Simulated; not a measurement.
# Fe3TiN, a composed functional: a self-consistent calculation at fixed positions

Program: an electronic-structure code (development build), plane waves with its own PAW datasets. The cell is a known structure type with other elements put in, at an estimated volume. It was generated, and needn't be a real material.

## Input

Lengths are in Å, energies in eV and positions fractional. Keys for the starting density, mixing and convergence are left out.

```yaml
crystal:
  lattice:
    - [3.76257129, 0.0, 0.0]
    - [0.0, 3.76257129, 0.0]
    - [0.0, 0.0, 3.76257129]
  atoms:
    - { symbol: Fe, position: [0.0, 0.5, 0.5], spin: 4.0 }
    - { symbol: Fe, position: [0.5, 0.0, 0.5], spin: -4.0 }
    - { symbol: Fe, position: [0.5, 0.5, 0.0], spin: 4.0 }
    - { symbol: Ti, position: [0.0, 0.0, 0.0], spin: -1.0 }
    - { symbol: "N", position: [0.5, 0.5, 0.5] }
kpoints:
  mp_grid: { grid: [5, 5, 5], shift: [0, 0, 0] }
magnetization:
  spin_polarized: true
scf:
  occupations: { method: fermi_dirac }
hamiltonian:
  pseudopotentials: { kind: paw }
  xc: { preset: r2scan0, exx: 0.264 }
basis:
  ecutwfc: 500
```

## Result

- Free energy: -16338.2394 eV per cell, -3267.6479 eV per atom (its zero depends on the PAW datasets)
- Energy extrapolated to zero smearing: -16338.2347 eV per cell
- Valence electrons: 65
- k-points at the start of the run: 18
- Spin: collinear
- Total spin moment of the cell: about 1.6 μB

Electrons near each atom are the smooth valence density's integral over a sphere (radii in Å: Fe 1.40, Ti 1.40, N 1.02). The spheres may overlap, only waves up to 11 Å⁻¹ are summed, and the values aren't ionic charges. The spin moments are the program's own, from other spheres that don't overlap.

| Atom | Electrons | Spin moment, μB |
|---|---|---|
| Fe 1 | 16.53 | 2.62 |
| Fe 2 | 16.53 | -2.54 |
| Fe 3 | 16.53 | 2.62 |
| Ti 4 | 11.12 | -0.82 |
| N 5 | 5.39 | -0.01 |

Long-wave Fourier components of the smooth valence density, as its integral over the cell times exp(-iG·r), in electrons:

| h k l | d, Å | Re | Im |
|---|---|---|---|
| 0 0 1 | 3.763 | -8.01 | 0.00 |
| 0 1 0 | 3.763 | -7.97 | 0.00 |
| 1 0 0 | 3.763 | -8.01 | 0.00 |
| 0 1 1 | 2.660 | -1.13 | 0.00 |
| 0 1 -1 | 2.660 | -1.13 | 0.00 |
| 1 0 1 | 2.660 | -1.16 | 0.00 |
| 1 0 -1 | 2.660 | -1.16 | 0.00 |
| 1 1 0 | 2.660 | -1.13 | 0.00 |
| 1 -1 0 | 2.660 | -1.13 | 0.00 |
| 1 1 1 | 2.172 | 30.0 | 0.00 |
| 1 1 -1 | 2.172 | 30.0 | 0.00 |
| 1 -1 1 | 2.172 | 30.0 | 0.00 |
| 1 -1 -1 | 2.172 | 30.0 | 0.00 |
| 0 0 2 | 1.881 | 29.9 | 0.00 |

This state isn't known to be the ground state. A hybrid can settle in a wrong state on a partly filled d or f shell, so these values are doubtful.
